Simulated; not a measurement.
# CuO2Ca2Br2, PBE: a self-consistent calculation at fixed positions

Program: an electronic-structure code (development build), plane waves with its own PAW datasets. The cell is a known structure type with other elements put in, at an estimated volume. It was generated, and needn't be a real material.

## Input

Lengths are in Å, energies in eV and positions fractional. Keys for the starting density, mixing and convergence are left out.

```yaml
crystal:
  lattice:
    - [0.0, 3.980826, 0.0]
    - [3.980826, 0.0, 0.0]
    - [1.990413, 1.990413, -7.709889]
  atoms:
    - { symbol: Cu, position: [0.0, 0.0, 0.0] }
    - { symbol: O, position: [0.5, 0.0, 0.0] }
    - { symbol: O, position: [0.0, 0.5, 0.0] }
    - { symbol: Ca, position: [0.3957, 0.3957, 0.2086] }
    - { symbol: Ca, position: [0.6043, 0.6043, 0.7914] }
    - { symbol: Br, position: [0.1826, 0.1826, 0.6348] }
    - { symbol: Br, position: [0.8174, 0.8174, 0.3652] }
kpoints:
  mp_grid: { grid: [5, 5, 3], shift: [0.5, 0.5, 0.5] }
magnetization:
  spin_polarized: false
scf:
  occupations: { method: fermi_dirac }
  lower_state_search: "off"
hamiltonian:
  pseudopotentials: { kind: paw }
  xc: pbe
basis:
  ecutwfc: 420
```

## Result

- Free energy: -16968.1613 eV per cell, -2424.0230 eV per atom (its zero depends on the PAW datasets)
- Energy extrapolated to zero smearing: -16968.1367 eV per cell
- Valence electrons: 65
- k-points at the start of the run: 24
- Spin: not polarised

Electrons near each atom are the smooth valence density's integral over a sphere (radii in Å: Cu 1.40, O 0.95, Ca 1.40, Br 1.40). The spheres may overlap, only waves up to 11 Å⁻¹ are summed, and the values aren't ionic charges.

| Atom | Electrons |
|---|---|
| Cu 1 | 18.94 |
| O 2 | 5.63 |
| O 3 | 5.63 |
| Ca 4 | 8.44 |
| Ca 5 | 8.44 |
| Br 6 | 6.15 |
| Br 7 | 6.15 |

Long-wave Fourier components of the smooth valence density, as its integral over the cell times exp(-iG·r), in electrons:

| h k l | d, Å | Re | Im |
|---|---|---|---|
| 0 0 1 | 7.710 | 26.1 | 0.00 |
| 0 0 2 | 3.855 | 13.5 | 0.00 |
| 0 1 0 | 3.854 | 8.66 | 0.00 |
| 0 1 1 | 3.854 | 8.66 | 0.00 |
| 1 0 0 | 3.854 | 8.66 | 0.00 |
| 1 0 1 | 3.854 | 8.66 | 0.00 |
| 0 1 -1 | 3.147 | 13.2 | 0.00 |
| 1 0 -1 | 3.147 | 13.2 | 0.00 |
| 0 1 2 | 3.147 | 13.2 | 0.00 |
| 1 0 2 | 3.147 | 13.2 | 0.00 |
| 1 1 1 | 2.815 | 21.1 | 0.00 |
| 1 -1 0 | 2.815 | 21.1 | 0.00 |
| 1 1 0 | 2.644 | 5.09 | 0.00 |
| 1 -1 1 | 2.644 | 5.09 | 0.00 |

This state isn't known to be the ground state.
